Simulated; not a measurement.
# Ir4Li2O12Ag6, r2SCAN: a self-consistent calculation at fixed positions

Program: an electronic-structure code (development build), plane waves with its own PAW datasets. The cell is disordered. It was generated, and needn't be a real material.

## Input

Lengths are in Å, energies in eV and positions fractional. Keys for the starting density, mixing and convergence are left out.

```yaml
crystal:
  lattice:
    - [7.4998, -1.381434, -1.005351]
    - [-0.632128, 6.246749, -0.278428]
    - [0.942971, 0.769295, 6.559901]
  atoms:
    - { symbol: Ir, position: [0.064524, 0.288196, 0.126407] }
    - { symbol: Ir, position: [0.749017, 0.63734, 0.55135] }
    - { symbol: Ir, position: [0.818663, 0.099794, 0.418308] }
    - { symbol: Ir, position: [0.541357, 0.093446, 0.661962] }
    - { symbol: Li, position: [0.921181, 0.806883, 0.207614] }
    - { symbol: Li, position: [0.4775, 0.006598, 0.282707] }
    - { symbol: O, position: [0.492427, 0.461077, 0.713685] }
    - { symbol: O, position: [0.494018, 0.688746, 0.415192] }
    - { symbol: O, position: [0.091164, 0.203839, 0.810519] }
    - { symbol: O, position: [0.273706, 0.858395, 0.60855] }
    - { symbol: O, position: [0.198271, 0.995719, 0.210156] }
    - { symbol: O, position: [0.033879, 0.920913, 0.901453] }
    - { symbol: O, position: [0.959989, 0.445929, 0.533277] }
    - { symbol: O, position: [0.043393, 0.731379, 0.620665] }
    - { symbol: O, position: [0.740962, 0.377176, 0.808617] }
    - { symbol: O, position: [0.430844, 0.711304, 0.681816] }
    - { symbol: O, position: [0.223531, 0.841874, 0.001762] }
    - { symbol: O, position: [0.235088, 0.477953, 0.675165] }
    - { symbol: Ag, position: [0.185515, 0.164059, 0.49885] }
    - { symbol: Ag, position: [0.677686, 0.417845, 0.184116] }
    - { symbol: Ag, position: [0.366452, 0.214739, 0.965824] }
    - { symbol: Ag, position: [0.734121, 0.048928, 0.001352] }
    - { symbol: Ag, position: [0.447203, 0.666105, 0.026639] }
    - { symbol: Ag, position: [0.197302, 0.649668, 0.339177] }
kpoints:
  mp_grid: { grid: [3, 3, 3], shift: [0.0, 0.0, 0.5] }
magnetization:
  spin_polarized: false
scf:
  occupations: { method: fermi_dirac }
  lower_state_search: "off"
hamiltonian:
  pseudopotentials: { kind: paw }
  xc: r2scan
basis:
  ecutwfc: 500
```

## Result

- Free energy: -100600.3784 eV per cell, -4191.6824 eV per atom (its zero depends on the PAW datasets)
- Energy extrapolated to zero smearing: -100600.0777 eV per cell
- Valence electrons: 260
- k-points at the start of the run: 14
- Spin: not polarised

Electrons near each atom are the smooth valence density's integral over a sphere (radii in Å: Ir 1.40, Li 1.40, O 0.95, Ag 1.40). The spheres may overlap, only waves up to 11 Å⁻¹ are summed, and the values aren't ionic charges.

| Atom | Electrons |
|---|---|
| Ir 1 | 15.68 |
| Ir 2 | 15.54 |
| Ir 3 | 15.70 |
| Ir 4 | 15.71 |
| Li 5 | 2.94 |
| Li 6 | 3.05 |
| O 7 | 5.44 |
| O 8 | 5.45 |
| O 9 | 5.42 |
| O 10 | 5.51 |
| O 11 | 5.54 |
| O 12 | 5.34 |
| O 13 | 5.40 |
| O 14 | 5.39 |
| O 15 | 5.43 |
| O 16 | 5.42 |
| O 17 | 5.40 |
| O 18 | 5.38 |
| Ag 19 | 18.05 |
| Ag 20 | 17.99 |
| Ag 21 | 18.17 |
| Ag 22 | 18.09 |
| Ag 23 | 18.01 |
| Ag 24 | 18.13 |

Long-wave Fourier components of the smooth valence density, as the integral over the cell of the density times exp(-iG·r), in electrons:

| h k l | d, Å | Re | Im |
|---|---|---|---|
| 1 0 0 | 7.404 | -12.8 | -13.9 |
| 0 0 1 | 6.661 | -2.15 | -6.06 |
| 0 1 0 | 6.041 | 4.18 | -19.3 |
| 1 -1 0 | 5.460 | -1.38 | 10.9 |
| 1 0 1 | 4.962 | -18.6 | -17.9 |
| 1 0 -1 | 4.942 | -22.8 | 17.0 |
| 0 1 1 | 4.604 | 9.63 | -8.47 |
| 0 1 -1 | 4.355 | 5.94 | -26.2 |
| 1 -1 -1 | 4.324 | -4.90 | 0.00 |
| 1 1 0 | 4.162 | 19.3 | -14.0 |
| 1 -1 1 | 4.128 | 18.0 | 13.5 |
| 2 0 0 | 3.702 | -27.3 | -20.2 |
| 2 -1 0 | 3.623 | 5.30 | -4.76 |
| 1 1 1 | 3.596 | 5.48 | -13.7 |

This state isn't known to be the ground state.
